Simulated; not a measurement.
# I2Te2, a composed functional: a self-consistent calculation at fixed positions

Program: an electronic-structure code (development build), plane waves with its own PAW datasets. The cell is a known structure type with other elements put in, then strained and with its atoms displaced. It was generated, and needn't be a real material.

## Input

Lengths are in Å, energies in eV and positions fractional. Keys for the starting density, mixing and convergence are left out.

```yaml
crystal:
  lattice:
    - [4.353188, 0.033221, 0.056883]
    - [-2.147824, 4.038025, -0.115959]
    - [0.084591, -0.150282, 6.944432]
  atoms:
    - { symbol: I, position: [0.996571, 0.002583, 0.002959] }
    - { symbol: I, position: [0.982127, 0.010724, 0.513445] }
    - { symbol: Te, position: [0.301023, 0.615712, 0.233424] }
    - { symbol: Te, position: [0.689239, 0.368504, 0.752842] }
kpoints:
  mp_grid: { grid: [3, 3, 2], shift: [0, 0, 0] }
magnetization:
  spin_polarized: false
scf:
  occupations: { method: fermi_dirac, width: 0.0607 }
hamiltonian:
  pseudopotentials: { kind: paw }
  xc: { preset: r2scan0, exx: 0.235 }
basis:
  ecutwfc: 500
```

## Result

The hybrid ran on the mesh above. Its free energy and density were then corrected to a 5×5×3 mesh, by adding the change that an r2SCAN run showed between the two meshes.

- Free energy: -29042.2852 eV per cell, -7260.5713 eV per atom (its zero depends on the PAW datasets)
- Valence electrons: 66
- k-points at the start of the run: 10
- Spin: not polarised

Electrons near each atom are the smooth valence density's integral over a sphere (radii in Å: I 1.40, Te 1.40). The spheres may overlap, only waves up to 11 Å⁻¹ are summed, and the values aren't ionic charges.

| Atom | Electrons |
|---|---|
| I 1 | 15.05 |
| I 2 | 15.03 |
| Te 3 | 13.99 |
| Te 4 | 13.99 |

Long-wave Fourier components of the smooth valence density, as its integral over the cell times exp(-iG·r), in electrons:

| h k l | d, Å | Re | Im |
|---|---|---|---|
| 0 0 1 | 6.938 | 1.76 | 1.05 |
| 0 1 0 | 4.051 | 8.26 | -1.84 |
| 1 0 0 | 3.859 | 16.3 | 1.37 |
| 1 -1 0 | 3.809 | 14.6 | 2.74 |
| 0 1 -1 | 3.567 | -15.9 | -0.32 |
| 0 0 2 | 3.469 | 1.56 | -4.08 |
| 0 1 1 | 3.434 | 13.8 | 2.60 |
| 1 -1 1 | 3.401 | 18.3 | -0.42 |
| 1 0 1 | 3.375 | -19.6 | -1.71 |
| 1 0 -1 | 3.369 | 18.9 | -1.95 |
| 1 -1 -1 | 3.280 | -18.4 | -1.03 |
| 0 1 -2 | 2.693 | 28.7 | 0.71 |
| 1 -1 2 | 2.622 | 26.2 | 0.66 |
| 1 0 2 | 2.583 | 21.0 | -0.18 |

This state isn't known to be the ground state.
